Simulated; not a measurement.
# TmY, PBEsol with spin-orbit coupling: a self-consistent calculation at fixed positions

Program: an electronic-structure code (development build), plane waves with its own PAW datasets. The cell is a known structure type with other elements put in, then strained and with its atoms displaced. It was generated, and needn't be a real material.

## Input

Lengths are in Å, energies in eV and positions fractional. Keys for the starting density, mixing and convergence are left out.

```yaml
crystal:
  lattice:
    - [3.580583, 0.039323, 0.048694]
    - [0.039323, 3.656523, 0.116265]
    - [0.048694, 0.116265, 3.701761]
  atoms:
    - { symbol: Tm, position: [0.52282, 0.48019, 0.529362], spin: 2, spin_axis: [0.01315, 0.03139, 0.99942] }
    - { symbol: "Y", position: [0.99209, 0.995351, 0.991488] }
kpoints:
  mp_grid: { grid: [5, 5, 5], shift: [0.0, 0.0, 0.5] }
magnetization:
  noncollinear: true
  spin_orbit: true
scf:
  occupations: { method: cold, width: 0.0498 }
hamiltonian:
  pseudopotentials: { kind: paw_fr }
  xc: pbesol
basis:
  ecutwfc: 420
```

## Result

- Free energy: -16605.4953 eV per cell, -8302.7477 eV per atom (its zero depends on the PAW datasets)
- Energy extrapolated to zero smearing: -16605.4951 eV per cell
- Valence electrons: 34
- k-points at the start of the run: 125
- Spin: spinor wavefunctions
- Total spin moment of the cell: about (0.0, 0.1, -0.1) μB

Electrons near each atom are the smooth valence density's integral over a sphere (radii in Å: Tm 1.40, Y 1.40). The spheres may overlap, only waves up to 11 Å⁻¹ are summed, and the values aren't ionic charges. The spin moments are the program's own, under a smooth weight round each atom that overlaps its neighbours', so an atom can show some of a neighbour's spin and they needn't add up to the total.

| Atom | Electrons | Spin moment (x, y, z), μB |
|---|---|---|
| Tm 1 | 21.09 | -0.01, 0.05, -0.01 |
| Y 2 | 9.17 | 0.00, 0.00, -0.01 |

Long-wave Fourier components of the smooth valence density, as its integral over the cell times exp(-iG·r), in electrons:

| h k l | d, Å | Re | Im |
|---|---|---|---|
| 0 0 1 | 3.695 | -10.7 | 3.57 |
| 0 1 0 | 3.651 | -10.8 | -1.98 |
| 1 0 0 | 3.579 | -10.8 | 2.78 |
| 0 1 1 | 2.682 | 19.1 | -0.51 |
| 1 0 1 | 2.605 | 17.9 | -4.19 |
| 1 1 0 | 2.582 | 18.6 | 0.07 |
| 1 0 -1 | 2.538 | 18.3 | 0.57 |
| 1 -1 0 | 2.530 | 17.8 | -3.65 |
| 0 1 -1 | 2.519 | 17.5 | 4.17 |
| 1 1 1 | 2.182 | -8.99 | 2.98 |
| 1 -1 -1 | 2.113 | -9.02 | 0.93 |
| 1 -1 1 | 2.063 | -7.74 | 5.43 |
| 1 1 -1 | 2.057 | -8.77 | -1.89 |
| 0 0 2 | 1.848 | 12.5 | -3.63 |

This state isn't known to be the ground state. An open f shell has many self-consistent states, and a run often ends in a higher one.
